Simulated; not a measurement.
# RbCuGa3, r2SCAN0: a self-consistent calculation at fixed positions

Program: an electronic-structure code (development build), plane waves with its own PAW datasets. The cell is a known structure type with other elements put in, at an estimated volume. It was generated, and needn't be a real material.

## Input

Lengths are in Å, energies in eV and positions fractional. Keys for the starting density, mixing and convergence are left out.

```yaml
crystal:
  lattice:
    - [0.0, 4.280628, 0.0]
    - [4.280628, 0.0, 0.0]
    - [2.140314, 2.140314, -5.472999]
  atoms:
    - { symbol: Rb, position: [0.11609, 0.11609, 0.76782] }
    - { symbol: Cu, position: [0.5141, 0.5141, 0.9718], spin: 1.0 }
    - { symbol: Ga, position: [0.86627, 0.36627, 0.26746] }
    - { symbol: Ga, position: [0.36627, 0.86627, 0.26746] }
    - { symbol: Ga, position: [0.7359, 0.7359, 0.5282] }
kpoints:
  mp_grid: { grid: [3, 3, 2], shift: [0, 0, 0] }
magnetization:
  spin_polarized: true
scf:
  occupations: { method: fermi_dirac }
hamiltonian:
  pseudopotentials: { kind: paw }
  xc: r2scan0
basis:
  ecutwfc: 500
```

## Result

The hybrid ran on the mesh above. Its free energy and density were then corrected to a 5×5×4 mesh, by adding the change that an r2SCAN run showed between the two meshes.

- Free energy: -21273.6435 eV per cell, -4254.7287 eV per atom (its zero depends on the PAW datasets)
- Valence electrons: 67
- k-points at the start of the run: 8
- Spin: collinear
- Total spin moment of the cell: about 0.9 μB

Electrons near each atom are the smooth valence density's integral over a sphere (radii in Å: Rb 1.40, Cu 1.40, Ga 1.40). The spheres may overlap, only waves up to 11 Å⁻¹ are summed, and the values aren't ionic charges. The spin moments are the program's own, from other spheres that don't overlap.

| Atom | Electrons | Spin moment, μB |
|---|---|---|
| Rb 1 | 7.57 | 0.06 |
| Cu 2 | 18.50 | 0.05 |
| Ga 3 | 12.00 | 0.08 |
| Ga 4 | 12.00 | 0.08 |
| Ga 5 | 12.26 | 0.05 |

Long-wave Fourier components of the smooth valence density, as its integral over the cell times exp(-iG·r), in electrons:

| h k l | d, Å | Re | Im |
|---|---|---|---|
| 0 0 1 | 5.473 | 4.14 | -10.8 |
| 0 1 0 | 3.987 | -12.9 | 8.11 |
| 0 1 1 | 3.987 | -12.9 | -8.10 |
| 1 0 0 | 3.987 | -12.9 | 8.11 |
| 1 0 1 | 3.987 | -12.9 | -8.10 |
| 1 1 1 | 3.027 | 9.79 | 0.00 |
| 1 -1 0 | 3.027 | 9.79 | 0.00 |
| 0 1 2 | 2.777 | -13.5 | 7.74 |
| 0 1 -1 | 2.777 | -13.5 | -7.74 |
| 1 0 2 | 2.777 | -13.5 | 7.74 |
| 1 0 -1 | 2.777 | -13.5 | -7.74 |
| 0 0 2 | 2.736 | 0.88 | 6.39 |
| 1 1 0 | 2.649 | 7.48 | -24.1 |
| 1 1 2 | 2.649 | 7.49 | 24.1 |

This state isn't known to be the ground state.
